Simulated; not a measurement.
# F6TiK3, r2SCAN: a self-consistent calculation at fixed positions

Program: an electronic-structure code (development build), plane waves with its own PAW datasets. The cell is a known structure type with other elements put in, then strained and with its atoms displaced. It was generated, and needn't be a real material.

## Input

Lengths are in Å, energies in eV and positions fractional. Keys for the starting density, mixing and convergence are left out.

```yaml
crystal:
  lattice:
    - [0.099471, 4.460257, 4.360501]
    - [4.392036, -0.038113, 4.498085]
    - [4.174438, 4.380243, 0.179485]
  atoms:
    - { symbol: F, position: [0.773894, 0.227301, 0.220431] }
    - { symbol: F, position: [0.211263, 0.788268, 0.224956] }
    - { symbol: F, position: [0.225617, 0.7851, 0.776535] }
    - { symbol: F, position: [0.783585, 0.222682, 0.773561] }
    - { symbol: F, position: [0.211209, 0.227968, 0.780424] }
    - { symbol: F, position: [0.790998, 0.777322, 0.220045] }
    - { symbol: Ti, position: [0.993311, 0.004482, 0.992528] }
    - { symbol: K, position: [0.263364, 0.247752, 0.24192] }
    - { symbol: K, position: [0.750421, 0.754691, 0.745007] }
    - { symbol: K, position: [0.504669, 0.50541, 0.498658] }
kpoints:
  mp_grid: { grid: [4, 4, 4], shift: [0.5, 0.0, 0.5] }
magnetization:
  spin_polarized: false
scf:
  occupations: { method: fermi_dirac }
  lower_state_search: "off"
hamiltonian:
  pseudopotentials: { kind: paw }
  xc: r2scan
basis:
  ecutwfc: 500
```

## Result

- Free energy: -12005.0300 eV per cell, -1200.5030 eV per atom (its zero depends on the PAW datasets)
- Energy extrapolated to zero smearing: -12004.9035 eV per cell
- Valence electrons: 81
- k-points at the start of the run: 32
- Spin: not polarised

Electrons near each atom are the smooth valence density's integral over a sphere (radii in Å: F 0.96, Ti 1.40, K 1.40). The spheres may overlap, only waves up to 11 Å⁻¹ are summed, and the values aren't ionic charges.

| Atom | Electrons |
|---|---|
| F 1 | 6.78 |
| F 2 | 6.75 |
| F 3 | 6.80 |
| F 4 | 6.78 |
| F 5 | 6.77 |
| F 6 | 6.79 |
| Ti 7 | 12.29 |
| K 8 | 7.79 |
| K 9 | 7.79 |
| K 10 | 7.99 |

Long-wave Fourier components of the smooth valence density, as its integral over the cell times exp(-iG·r), in electrons:

| h k l | d, Å | Re | Im |
|---|---|---|---|
| 0 1 0 | 5.160 | 9.92 | -0.26 |
| 1 1 1 | 5.099 | 10.4 | 0.72 |
| 1 0 0 | 4.937 | 10.1 | 0.62 |
| 0 0 1 | 4.817 | 9.28 | 0.38 |
| 1 0 1 | 4.438 | 16.2 | 0.47 |
| 1 1 0 | 4.330 | 16.3 | -0.07 |
| 0 1 1 | 4.224 | 16.0 | -0.69 |
| 1 2 1 | 3.142 | 13.5 | 0.19 |
| 2 1 1 | 3.117 | 13.8 | -0.24 |
| 1 -1 0 | 3.103 | 13.3 | -0.67 |
| 0 1 -1 | 3.082 | 13.0 | -1.25 |
| 1 1 2 | 3.018 | 12.7 | 0.85 |
| 1 0 -1 | 2.917 | 12.4 | -0.78 |
| 1 -1 1 | 2.690 | -1.61 | 0.49 |

This state isn't known to be the ground state.
